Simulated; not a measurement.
# Cl9Mn3Rb3, r2SCAN: a self-consistent calculation at fixed positions

Program: an electronic-structure code (development build), plane waves with its own PAW datasets. The cell is a known structure type with other elements put in, then strained and with its atoms displaced. It was generated, and needn't be a real material.

## Input

Lengths are in Å, energies in eV and positions fractional. Keys for the starting density, mixing and convergence are left out.

```yaml
crystal:
  lattice:
    - [3.947428, 6.784933, -0.117426]
    - [-3.27994, 6.399559, -0.044168]
    - [-0.314546, -4.512059, 8.798637]
  atoms:
    - { symbol: Cl, position: [0.037287, 0.005976, 0.526371] }
    - { symbol: Cl, position: [0.466444, 0.009404, 0.508684] }
    - { symbol: Cl, position: [0.998364, 0.501115, 0.503909] }
    - { symbol: Cl, position: [0.22743, 0.207744, 0.181055] }
    - { symbol: Cl, position: [0.751244, 0.206417, 0.176603] }
    - { symbol: Cl, position: [0.198908, 0.745366, 0.165825] }
    - { symbol: Mn, position: [0.108911, 0.110976, 0.350874] }
    - { symbol: Mn, position: [0.003663, 0.017882, 0.993586] }
    - { symbol: Rb, position: [0.726803, 0.693145, 0.152279] }
    - { symbol: Cl, position: [0.803497, 0.76588, 0.824276] }
    - { symbol: Cl, position: [0.261071, 0.767321, 0.810168] }
    - { symbol: Cl, position: [0.796673, 0.228765, 0.827273] }
    - { symbol: Rb, position: [0.525206, 0.485256, 0.481617] }
    - { symbol: Mn, position: [0.885153, 0.887812, 0.654323] }
    - { symbol: Rb, position: [0.294311, 0.258563, 0.833212] }
kpoints:
  mp_grid: { grid: [3, 3, 2], shift: [0.5, 0.0, 0.0] }
magnetization:
  spin_polarized: false
scf:
  occupations: { method: gaussian, width: 0.0154 }
  lower_state_search: "off"
hamiltonian:
  pseudopotentials: { kind: paw }
  xc: r2scan
basis:
  ecutwfc: 500
```

## Result

- Free energy: -31314.5472 eV per cell, -2087.6365 eV per atom (its zero depends on the PAW datasets)
- Energy extrapolated to zero smearing: -31314.5445 eV per cell
- Valence electrons: 135
- k-points at the start of the run: 10
- Spin: not polarised

Electrons near each atom are the smooth valence density's integral over a sphere (radii in Å: Cl 1.28, Mn 1.40, Rb 1.40). The spheres may overlap, only waves up to 11 Å⁻¹ are summed, and the values aren't ionic charges.

| Atom | Electrons |
|---|---|
| Cl 1 | 6.23 |
| Cl 2 | 6.24 |
| Cl 3 | 6.25 |
| Cl 4 | 6.20 |
| Cl 5 | 6.21 |
| Cl 6 | 6.23 |
| Mn 7 | 14.12 |
| Mn 8 | 14.22 |
| Rb 9 | 7.43 |
| Cl 10 | 6.20 |
| Cl 11 | 6.20 |
| Cl 12 | 6.36 |
| Rb 13 | 7.43 |
| Mn 14 | 14.11 |
| Rb 15 | 7.43 |

Long-wave Fourier components of the smooth valence density, as the integral over the cell of the density times exp(-iG·r), in electrons:

| h k l | d, Å | Re | Im |
|---|---|---|---|
| 0 0 1 | 8.742 | -3.79 | 2.17 |
| 1 1 -1 | 6.404 | 34.2 | 2.00 |
| 1 0 0 | 6.361 | 36.2 | -1.53 |
| 1 0 -1 | 5.970 | 15.4 | 0.42 |
| 0 1 0 | 5.904 | 34.7 | -2.56 |
| 1 1 0 | 5.814 | 17.8 | -4.01 |
| 0 1 -1 | 5.486 | 16.2 | -3.08 |
| 1 1 -2 | 4.695 | -9.18 | -7.15 |
| 1 0 1 | 4.587 | -7.48 | 3.36 |
| 0 1 1 | 4.458 | -9.82 | 3.22 |
| 0 0 2 | 4.371 | 1.35 | -0.91 |
| 1 0 -2 | 4.167 | -12.5 | 0.81 |
| 1 1 1 | 4.050 | -14.2 | 1.16 |
| 0 1 -2 | 3.955 | -14.7 | -1.01 |

This state isn't known to be the ground state. Spin polarisation was switched off, and a magnetic state may lie much lower.
